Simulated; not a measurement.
# Ag4Eu2, PBE: a self-consistent calculation at fixed positions

Program: an electronic-structure code (development build), plane waves with its own PAW datasets. The cell is disordered. It was generated, and needn't be a real material.

## Input

Lengths are in Å, energies in eV and positions fractional. Keys for the starting density, mixing and convergence are left out.

```yaml
crystal:
  lattice:
    - [5.79885, 1.093747, 0.431693]
    - [-0.700863, 5.211904, 1.104927]
    - [-0.103429, -0.28285, 5.088812]
  atoms:
    - { symbol: Ag, position: [0.272836, 0.457242, 0.812885] }
    - { symbol: Ag, position: [0.344601, 0.946423, 0.867235] }
    - { symbol: Ag, position: [0.859381, 0.117658, 0.862744] }
    - { symbol: Ag, position: [0.714301, 0.621672, 0.799723] }
    - { symbol: Eu, position: [0.599145, 0.316998, 0.350877] }
    - { symbol: Eu, position: [0.06219, 0.869568, 0.390932] }
kpoints:
  mp_grid: { grid: [3, 4, 4], shift: [0.0, 0.0, 0.0] }
magnetization:
  spin_polarized: false
scf:
  occupations: { method: fermi_dirac }
  lower_state_search: "off"
hamiltonian:
  pseudopotentials: { kind: paw }
  xc: pbe
basis:
  ecutwfc: 420
```

## Result

- Free energy: -47881.6711 eV per cell, -7980.2785 eV per atom (its zero depends on the PAW datasets)
- Energy extrapolated to zero smearing: -47880.7448 eV per cell
- Valence electrons: 110
- k-points at the start of the run: 26
- Spin: not polarised

Electrons near each atom are the smooth valence density's integral over a sphere (radii in Å: Ag 1.40, Eu 1.40). The spheres may overlap, only waves up to 11 Å⁻¹ are summed, and the values aren't ionic charges.

| Atom | Electrons |
|---|---|
| Ag 1 | 18.05 |
| Ag 2 | 18.09 |
| Ag 3 | 18.08 |
| Ag 4 | 18.09 |
| Eu 5 | 14.71 |
| Eu 6 | 14.73 |

Long-wave Fourier components of the smooth valence density, as its integral over the cell times exp(-iG·r), in electrons:

| h k l | d, Å | Re | Im |
|---|---|---|---|
| 1 0 0 | 5.901 | -3.32 | 1.70 |
| 0 1 0 | 5.300 | 3.70 | -1.10 |
| 0 0 1 | 5.034 | 14.6 | 35.8 |
| 1 1 0 | 4.067 | 22.7 | 0.66 |
| 0 1 1 | 3.962 | -0.99 | -7.83 |
| 1 0 1 | 3.893 | -1.13 | -5.86 |
| 1 -1 0 | 3.829 | 7.34 | -10.8 |
| 1 0 -1 | 3.769 | -6.74 | 0.67 |
| 1 1 1 | 3.404 | 4.76 | -26.7 |
| 0 1 -1 | 3.401 | 9.06 | 3.76 |
| 1 -1 -1 | 3.186 | 18.6 | 12.5 |
| 1 1 -1 | 2.968 | -21.0 | 1.27 |
| 2 0 0 | 2.950 | -20.4 | 6.12 |
| 1 -1 1 | 2.926 | -24.3 | 23.6 |

This state isn't known to be the ground state.
